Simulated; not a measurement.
# KTe, PBE: a self-consistent calculation at fixed positions

Program: an electronic-structure code (development build), plane waves with its own PAW datasets. The cell is a known structure type with other elements put in, at an estimated volume. It was generated, and needn't be a real material.

## Input

Lengths are in Å, energies in eV and positions fractional. Keys for the starting density, mixing and convergence are left out.

```yaml
crystal:
  lattice:
    - [0.0, 3.373338, 3.373338]
    - [3.373338, 0.0, 3.373338]
    - [3.373338, 3.373338, 0.0]
  atoms:
    - { symbol: K, position: [0.0, 0.0, 0.0] }
    - { symbol: Te, position: [0.5, 0.5, 0.5] }
kpoints:
  mp_grid: { grid: [5, 5, 5], shift: [0.0, 0.0, 0.0] }
magnetization:
  spin_polarized: false
scf:
  occupations: { method: gaussian, width: 0.0182 }
  lower_state_search: "off"
hamiltonian:
  pseudopotentials: { kind: paw }
  xc: pbe
basis:
  ecutwfc: 420
```

## Result

- Free energy: -8518.4305 eV per cell, -4259.2152 eV per atom (its zero depends on the PAW datasets)
- Energy extrapolated to zero smearing: -8518.4298 eV per cell
- Valence electrons: 25
- k-points at the start of the run: 10
- Spin: not polarised

Electrons near each atom are the smooth valence density's integral over a sphere (radii in Å: K 1.40, Te 1.40). The spheres may overlap, only waves up to 11 Å⁻¹ are summed, and the values aren't ionic charges.

| Atom | Electrons |
|---|---|
| K 1 | 7.88 |
| Te 2 | 14.03 |

Long-wave Fourier components of the smooth valence density, as its integral over the cell times exp(-iG·r), in electrons:

| h k l | d, Å | Re | Im |
|---|---|---|---|
| 0 0 1 | 3.895 | -5.28 | 0.00 |
| 0 1 0 | 3.895 | -5.28 | 0.00 |
| 1 0 0 | 3.895 | -5.28 | 0.00 |
| 1 1 1 | 3.895 | -5.28 | 0.00 |
| 0 1 1 | 3.373 | 15.9 | 0.00 |
| 1 0 1 | 3.373 | 15.9 | 0.00 |
| 1 1 0 | 3.373 | 15.9 | 0.00 |
| 0 1 -1 | 2.385 | 11.3 | 0.00 |
| 1 0 -1 | 2.385 | 11.3 | 0.00 |
| 1 1 2 | 2.385 | 11.3 | 0.00 |
| 1 2 1 | 2.385 | 11.3 | 0.00 |
| 1 -1 0 | 2.385 | 11.3 | 0.00 |
| 2 1 1 | 2.385 | 11.3 | 0.00 |
| 0 1 2 | 2.034 | -3.05 | 0.00 |

This state isn't known to be the ground state.
